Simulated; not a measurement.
# NbCrF6, PBE +U: a self-consistent calculation at fixed positions

Program: an electronic-structure code (development build), plane waves with its own PAW datasets. The cell is strained, with displaced atoms. It was generated, and needn't be a real material.

## Input

Lengths are in Å, energies in eV and positions fractional. Keys for the starting density, mixing and convergence are left out.

```yaml
crystal:
  lattice:
    - [0.012053, 5.588031, -0.044805]
    - [5.536862, 0.012053, 0.032545]
    - [2.749629, 2.834222, -4.296526]
  atoms:
    - { symbol: Nb, position: [0.001927, 0.000671, 0.002145], spin: 1.0 }
    - { symbol: Cr, position: [0.502858, 0.500069, 0.01203], spin: -3.0 }
    - { symbol: F, position: [0.240262, 0.250628, 0.994257] }
    - { symbol: F, position: [0.248248, 0.755453, 0.000164] }
    - { symbol: F, position: [0.758039, 0.755862, 0.001788] }
    - { symbol: F, position: [0.758035, 0.246801, 0.003881] }
    - { symbol: F, position: [0.21276, 0.217802, 0.566358] }
    - { symbol: F, position: [0.779834, 0.779326, 0.427051] }
kpoints:
  mp_grid: { grid: [4, 4, 4], shift: [0.5, 0.0, 0.0] }
magnetization:
  spin_polarized: true
scf:
  occupations: { method: fermi_dirac }
hamiltonian:
  pseudopotentials: { kind: paw }
  xc: pbe
  hubbard:
    projectors: all-electron-ortho-atomic
    sites:
      - { species: Cr, l: d, u_eff: 2.88 }
      - { species: Nb, l: d, u_eff: 1.53 }
basis:
  ecutwfc: 420
```

## Result

- Free energy: -12782.3697 eV per cell, -1597.7962 eV per atom (its zero depends on the PAW datasets)
- Energy extrapolated to zero smearing: -12782.3572 eV per cell
- Valence electrons: 69
- k-points at the start of the run: 32
- Spin: collinear
- Total spin moment of the cell: about -3.0 μB

Electrons near each atom are the smooth valence density's integral over a sphere (radii in Å: Nb 1.40, Cr 1.40, F 0.96). The spheres may overlap, only waves up to 11 Å⁻¹ are summed, and the values aren't ionic charges. The spin moments are the program's own, from other spheres that don't overlap.

| Atom | Electrons | Spin moment, μB |
|---|---|---|
| Nb 1 | 12.65 | 0.38 |
| Cr 2 | 13.20 | -3.10 |
| F 3 | 6.80 | 0.03 |
| F 4 | 6.80 | 0.02 |
| F 5 | 6.81 | 0.02 |
| F 6 | 6.80 | 0.02 |
| F 7 | 6.78 | -0.02 |
| F 8 | 6.79 | -0.02 |

Long-wave Fourier components of the smooth valence density, as its integral over the cell times exp(-iG·r), in electrons:

| h k l | d, Å | Re | Im |
|---|---|---|---|
| 1 0 1 | 4.717 | 2.44 | 0.96 |
| 0 1 0 | 4.677 | 0.95 | -0.02 |
| 1 0 0 | 4.648 | 1.71 | 0.15 |
| 0 1 1 | 4.627 | 1.74 | 0.79 |
| 0 0 1 | 4.290 | 33.6 | -1.18 |
| 1 1 1 | 3.942 | 31.2 | -1.05 |
| 1 -1 0 | 3.924 | 31.2 | 0.40 |
| 1 -1 1 | 2.924 | 5.75 | -0.66 |
| 1 1 2 | 2.907 | 5.91 | -3.21 |
| 1 1 0 | 2.898 | 5.69 | -0.73 |
| 1 -1 -1 | 2.868 | 5.79 | 0.77 |
| 2 0 1 | 2.794 | 4.60 | -0.23 |
| 0 2 1 | 2.768 | 4.47 | 0.16 |
| 1 0 2 | 2.562 | -7.18 | 0.78 |

This state isn't known to be the ground state.
